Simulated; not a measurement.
# Rb2Bi6S4, r2SCAN: a self-consistent calculation at fixed positions

Program: an electronic-structure code (development build), plane waves with its own PAW datasets. The cell is a known structure type with other elements put in, then strained and with its atoms displaced. It was generated, and needn't be a real material.

## Input

Lengths are in Å, energies in eV and positions fractional. Keys for the starting density, mixing and convergence are left out.

```yaml
crystal:
  lattice:
    - [-0.004023, 4.464109, 0.225264]
    - [8.725105, -2.239615, -0.137118]
    - [3.7524, -0.445775, -8.815496]
  atoms:
    - { symbol: Rb, position: [0.107398, 0.276946, 0.962896] }
    - { symbol: Rb, position: [0.831603, 0.731981, 0.035842] }
    - { symbol: Bi, position: [0.634195, 0.191489, 0.359688] }
    - { symbol: Bi, position: [0.400996, 0.812099, 0.637424] }
    - { symbol: Bi, position: [0.686869, 0.371604, 0.575322] }
    - { symbol: Bi, position: [0.329999, 0.631803, 0.433285] }
    - { symbol: Bi, position: [0.06994, 0.111645, 0.594956] }
    - { symbol: Bi, position: [0.935263, 0.880886, 0.395686] }
    - { symbol: S, position: [0.486369, 0.95871, 0.250143] }
    - { symbol: S, position: [0.525938, 0.056878, 0.747878] }
    - { symbol: S, position: [0.206065, 0.379576, 0.319223] }
    - { symbol: S, position: [0.79973, 0.624144, 0.679056] }
kpoints:
  mp_grid: { grid: [4, 3, 2], shift: [0.5, 0.5, 0.5] }
magnetization:
  spin_polarized: false
scf:
  occupations: { method: fermi_dirac, width: 0.055 }
  lower_state_search: "off"
hamiltonian:
  pseudopotentials: { kind: paw }
  xc: r2scan
basis:
  ecutwfc: 500
```

## Result

- Free energy: -84641.2112 eV per cell, -7053.4343 eV per atom (its zero depends on the PAW datasets)
- Energy extrapolated to zero smearing: -84641.1778 eV per cell
- Valence electrons: 132
- k-points at the start of the run: 12
- Spin: not polarised

Electrons near each atom are the smooth valence density's integral over a sphere (radii in Å: Rb 1.40, Bi 1.40, S 1.32). The spheres may overlap, only waves up to 11 Å⁻¹ are summed, and the values aren't ionic charges.

| Atom | Electrons |
|---|---|
| Rb 1 | 7.44 |
| Rb 2 | 7.44 |
| Bi 3 | 12.99 |
| Bi 4 | 12.98 |
| Bi 5 | 12.98 |
| Bi 6 | 12.99 |
| Bi 7 | 13.03 |
| Bi 8 | 13.04 |
| S 9 | 5.53 |
| S 10 | 5.51 |
| S 11 | 5.37 |
| S 12 | 5.40 |

Long-wave Fourier components of the smooth valence density, as its integral over the cell times exp(-iG·r), in electrons:

| h k l | d, Å | Re | Im |
|---|---|---|---|
| 0 0 1 | 8.771 | -53.9 | -0.10 |
| 0 1 0 | 8.012 | 12.0 | 0.20 |
| 0 1 1 | 7.598 | -5.20 | -1.34 |
| 0 1 -1 | 5.011 | -3.87 | 0.15 |
| 0 1 2 | 4.711 | -7.84 | 1.06 |
| 0 0 2 | 4.386 | 13.4 | -0.49 |
| 0 2 1 | 4.352 | 1.37 | 1.23 |
| 1 0 0 | 4.328 | -3.94 | 3.64 |
| 1 -1 0 | 4.244 | -3.21 | 3.00 |
| 1 -1 -1 | 4.162 | 4.62 | 0.91 |
| 0 2 0 | 4.006 | -17.7 | 0.47 |
| 1 0 1 | 3.895 | 9.92 | -0.28 |
| 1 0 -1 | 3.867 | 6.75 | 1.32 |
| 0 2 2 | 3.799 | -9.56 | -1.94 |

This state isn't known to be the ground state.
